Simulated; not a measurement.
# OsYBa2O6, PBE +U with spin-orbit coupling: a self-consistent calculation at fixed positions

Program: an electronic-structure code (development build), plane waves with its own PAW datasets. The cell is a known structure type with other elements put in, at an estimated volume. It was generated, and needn't be a real material.

## Input

Lengths are in Å, energies in eV and positions fractional. Keys for the starting density, mixing and convergence are left out.

```yaml
crystal:
  lattice:
    - [0.0, 4.21934506, 4.21934506]
    - [4.21934506, 0.0, 4.21934506]
    - [4.21934506, 4.21934506, 0.0]
  atoms:
    - { symbol: Os, position: [0.0, 0.0, 0.0] }
    - { symbol: "Y", position: [0.5, 0.5, 0.5] }
    - { symbol: Ba, position: [0.25, 0.25, 0.25] }
    - { symbol: Ba, position: [0.75, 0.75, 0.75] }
    - { symbol: O, position: [0.764259022, 0.235740978, 0.235740978] }
    - { symbol: O, position: [0.235740978, 0.764259022, 0.764259022] }
    - { symbol: O, position: [0.235740978, 0.764259022, 0.235740978] }
    - { symbol: O, position: [0.764259022, 0.235740978, 0.764259022] }
    - { symbol: O, position: [0.235740978, 0.235740978, 0.764259022] }
    - { symbol: O, position: [0.764259022, 0.764259022, 0.235740978] }
kpoints:
  mp_grid: { grid: [4, 4, 4], shift: [0.0, 0.0, 0.0] }
magnetization:
  noncollinear: true
  spin_orbit: true
scf:
  occupations: { method: fermi_dirac }
hamiltonian:
  pseudopotentials: { kind: paw_fr }
  xc: pbe
  hubbard:
    projectors: all-electron-ortho-atomic
    sites: [{ species: Os, l: d, u_eff: 3.3 }]
basis:
  ecutwfc: 420
```

## Result

- Free energy: -30583.2314 eV per cell, -3058.3231 eV per atom (its zero depends on the PAW datasets)
- Energy extrapolated to zero smearing: -30583.1611 eV per cell
- Valence electrons: 83
- k-points at the start of the run: 8
- Spin: spinor wavefunctions, with every site's spin moment under 0.01 μB

Electrons near each atom are the smooth valence density's integral over a sphere (radii in Å: Os 1.40, Y 1.40, Ba 1.40, O 0.95). The spheres may overlap, only waves up to 11 Å⁻¹ are summed, and the values aren't ionic charges.

| Atom | Electrons |
|---|---|
| Os 1 | 15.32 |
| Y 2 | 9.18 |
| Ba 3 | 7.35 |
| Ba 4 | 7.35 |
| O 5 | 5.69 |
| O 6 | 5.69 |
| O 7 | 5.69 |
| O 8 | 5.69 |
| O 9 | 5.69 |
| O 10 | 5.69 |

Eigenvalues of the Hubbard occupation matrices (spin and orbital together):

- Os 1 5d: 0.36 0.36 0.42 0.42 0.42 0.42 0.87 0.87 0.87 0.87

Long-wave Fourier components of the smooth valence density, as its integral over the cell times exp(-iG·r), in electrons:

| h k l | d, Å | Re | Im |
|---|---|---|---|
| 0 0 1 | 4.872 | 7.44 | 0.00 |
| 0 1 0 | 4.872 | 7.44 | 0.00 |
| 1 0 0 | 4.872 | 7.44 | 0.00 |
| 1 1 1 | 4.872 | 7.44 | 0.00 |
| 0 1 1 | 4.219 | 18.4 | 0.00 |
| 1 0 1 | 4.219 | 18.4 | 0.00 |
| 1 1 0 | 4.219 | 18.4 | 0.00 |
| 0 1 -1 | 2.983 | 12.1 | 0.00 |
| 1 0 -1 | 2.983 | 12.1 | 0.00 |
| 1 1 2 | 2.983 | 12.1 | 0.00 |
| 1 2 1 | 2.983 | 12.1 | 0.00 |
| 1 -1 0 | 2.983 | 12.1 | 0.00 |
| 2 1 1 | 2.983 | 12.1 | 0.00 |
| 0 1 2 | 2.544 | 2.38 | 0.00 |

A later search on this cell and these settings reached a state 46 meV per atom lower, so the state above isn't the ground state.
